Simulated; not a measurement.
# Ga16, a composed functional: a self-consistent calculation at fixed positions

Program: an electronic-structure code (development build), plane waves with its own PAW datasets. The cell is a known structure type with other elements put in, at an estimated volume. It was generated, and needn't be a real material.

## Input

Lengths are in Å, energies in eV and positions fractional. Keys for the starting density, mixing and convergence are left out.

```yaml
crystal:
  lattice:
    - [5.438145, 0.0, 0.0]
    - [0.0, 4.24287, 0.0]
    - [-1.973457, 0.0, 9.446384]
  atoms:
    - { symbol: Ga, position: [0.332, 0.25, 0.155] }
    - { symbol: Ga, position: [0.668, 0.75, 0.845] }
    - { symbol: Ga, position: [0.774, 0.25, 0.175] }
    - { symbol: Ga, position: [0.226, 0.75, 0.825] }
    - { symbol: Ga, position: [0.144, 0.25, 0.341] }
    - { symbol: Ga, position: [0.856, 0.75, 0.659] }
    - { symbol: Ga, position: [0.658, 0.25, 0.457] }
    - { symbol: Ga, position: [0.342, 0.75, 0.543] }
    - { symbol: Ga, position: [0.016, 0.25, 0.621] }
    - { symbol: Ga, position: [0.984, 0.75, 0.379] }
    - { symbol: Ga, position: [0.465, 0.25, 0.644] }
    - { symbol: Ga, position: [0.535, 0.75, 0.356] }
    - { symbol: Ga, position: [0.337, 0.25, 0.926] }
    - { symbol: Ga, position: [0.663, 0.75, 0.074] }
    - { symbol: Ga, position: [0.892, 0.25, 0.897] }
    - { symbol: Ga, position: [0.108, 0.75, 0.103] }
kpoints:
  mp_grid: { grid: [4, 4, 2], shift: [0.0, 0.5, 0.0] }
magnetization:
  spin_polarized: false
scf:
  occupations: { method: fermi_dirac, width: 0.041 }
  lower_state_search: "off"
hamiltonian:
  pseudopotentials: { kind: paw }
  xc: { exchange: r2scan, correlation: pbe }
basis:
  ecutwfc: 500
```

## Result

- Free energy: -60622.0964 eV per cell, -3788.8810 eV per atom (its zero depends on the PAW datasets)
- Energy extrapolated to zero smearing: -60622.0773 eV per cell
- Valence electrons: 208
- k-points at the start of the run: 12
- Spin: not polarised

Electrons near each atom are the smooth valence density's integral over a sphere (radii in Å: Ga 1.40). The spheres may overlap, only waves up to 11 Å⁻¹ are summed, and the values aren't ionic charges.

| Atom | Electrons |
|---|---|
| Ga 1 | 12.73 |
| Ga 2 | 12.73 |
| Ga 3 | 12.51 |
| Ga 4 | 12.51 |
| Ga 5 | 12.69 |
| Ga 6 | 12.69 |
| Ga 7 | 12.62 |
| Ga 8 | 12.62 |
| Ga 9 | 12.59 |
| Ga 10 | 12.59 |
| Ga 11 | 12.52 |
| Ga 12 | 12.52 |
| Ga 13 | 12.57 |
| Ga 14 | 12.57 |
| Ga 15 | 12.30 |
| Ga 16 | 12.30 |

Long-wave Fourier components of the smooth valence density, as its integral over the cell times exp(-iG·r), in electrons:

| h k l | d, Å | Re | Im |
|---|---|---|---|
| 0 0 1 | 9.446 | -3.47 | 0.00 |
| 1 0 0 | 5.323 | 0.16 | 0.00 |
| 1 0 -1 | 5.106 | 1.18 | 0.00 |
| 0 0 2 | 4.723 | 3.78 | 0.00 |
| 1 0 1 | 4.278 | -0.20 | 0.00 |
| 1 0 -2 | 3.958 | -10.3 | 0.00 |
| 0 1 1 | 3.870 | -6.21 | 0.00 |
| 0 1 -1 | 3.870 | 6.21 | 0.00 |
| 1 1 0 | 3.318 | -7.29 | 0.00 |
| 1 -1 0 | 3.318 | 7.29 | 0.00 |
| 1 1 -1 | 3.263 | -10.2 | 0.00 |
| 1 -1 -1 | 3.263 | 10.2 | 0.00 |
| 1 0 2 | 3.221 | -7.72 | 0.00 |
| 0 1 2 | 3.156 | -9.81 | 0.00 |

This state isn't known to be the ground state.
